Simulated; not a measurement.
# Sc2B2Se2, a composed functional +U: a self-consistent calculation at fixed positions

Program: an electronic-structure code (development build), plane waves with its own PAW datasets. The cell is a known structure type with other elements put in, then strained and with its atoms displaced. It was generated, and needn't be a real material.

## Input

Lengths are in Å, energies in eV and positions fractional. Keys for the starting density, mixing and convergence are left out.

```yaml
crystal:
  lattice:
    - [3.53354, 0.102368, 0.115012]
    - [0.102368, 3.407728, 0.022444]
    - [0.263608, 0.051442, 8.040744]
  atoms:
    - { symbol: Sc, position: [0.974066, 0.50975, 0.270033] }
    - { symbol: Sc, position: [0.482566, 0.943507, 0.757662] }
    - { symbol: B, position: [0.067465, 0.995669, 0.995483] }
    - { symbol: B, position: [0.490337, 0.543598, 0.976025] }
    - { symbol: Se, position: [0.986349, 0.572979, 0.608201] }
    - { symbol: Se, position: [0.492234, 0.987509, 0.426054] }
kpoints:
  mp_grid: { grid: [5, 5, 3], shift: [0.0, 0.0, 0.0] }
magnetization:
  spin_polarized: false
scf:
  occupations: { method: fermi_dirac }
  lower_state_search: "off"
hamiltonian:
  pseudopotentials: { kind: paw }
  xc: { exchange: { pbe: 0.6, rpbe: 0.4 }, correlation: lyp }
  hubbard:
    projectors: all-electron-ortho-atomic
    sites: [{ species: Sc, l: d, u_eff: 7.45 }]
basis:
  ecutwfc: 420
```

## Result

- Free energy: -15520.4243 eV per cell, -2586.7374 eV per atom (its zero depends on the PAW datasets)
- Energy extrapolated to zero smearing: -15520.3583 eV per cell
- Valence electrons: 60
- k-points at the start of the run: 38
- Spin: not polarised

Electrons near each atom are the smooth valence density's integral over a sphere (radii in Å: Sc 1.40, B 1.15, Se 1.40). The spheres may overlap, only waves up to 11 Å⁻¹ are summed, and the values aren't ionic charges.

| Atom | Electrons |
|---|---|
| Sc 1 | 9.36 |
| Sc 2 | 9.81 |
| B 3 | 2.44 |
| B 4 | 2.48 |
| Se 5 | 15.49 |
| Se 6 | 15.45 |

Eigenvalues of the Hubbard occupation matrices (for one spin):

- Sc 1 3d: 0.09 0.12 0.13 0.14 0.21
- Sc 2 3d: 0.09 0.10 0.12 0.21 0.29

Long-wave Fourier components of the smooth valence density, as its integral over the cell times exp(-iG·r), in electrons:

| h k l | d, Å | Re | Im |
|---|---|---|---|
| 0 0 1 | 8.028 | -20.5 | 3.32 |
| 0 0 2 | 4.014 | -0.88 | 1.14 |
| 1 0 0 | 3.523 | -0.33 | -0.02 |
| 0 1 0 | 3.403 | 0.93 | 9.53 |
| 1 0 1 | 3.306 | 1.05 | -2.20 |
| 1 0 -1 | 3.152 | -0.84 | -0.42 |
| 0 1 1 | 3.145 | -5.72 | -3.40 |
| 0 1 -1 | 3.122 | 3.73 | -4.84 |
| 1 0 2 | 2.737 | -2.64 | -18.7 |
| 0 0 3 | 2.676 | 6.19 | -0.77 |
| 0 1 2 | 2.609 | 7.56 | 14.9 |
| 0 1 -2 | 2.583 | 0.92 | -16.0 |
| 1 0 -2 | 2.567 | -4.74 | 16.0 |
| 1 1 0 | 2.522 | -26.9 | -1.29 |

This state isn't known to be the ground state.
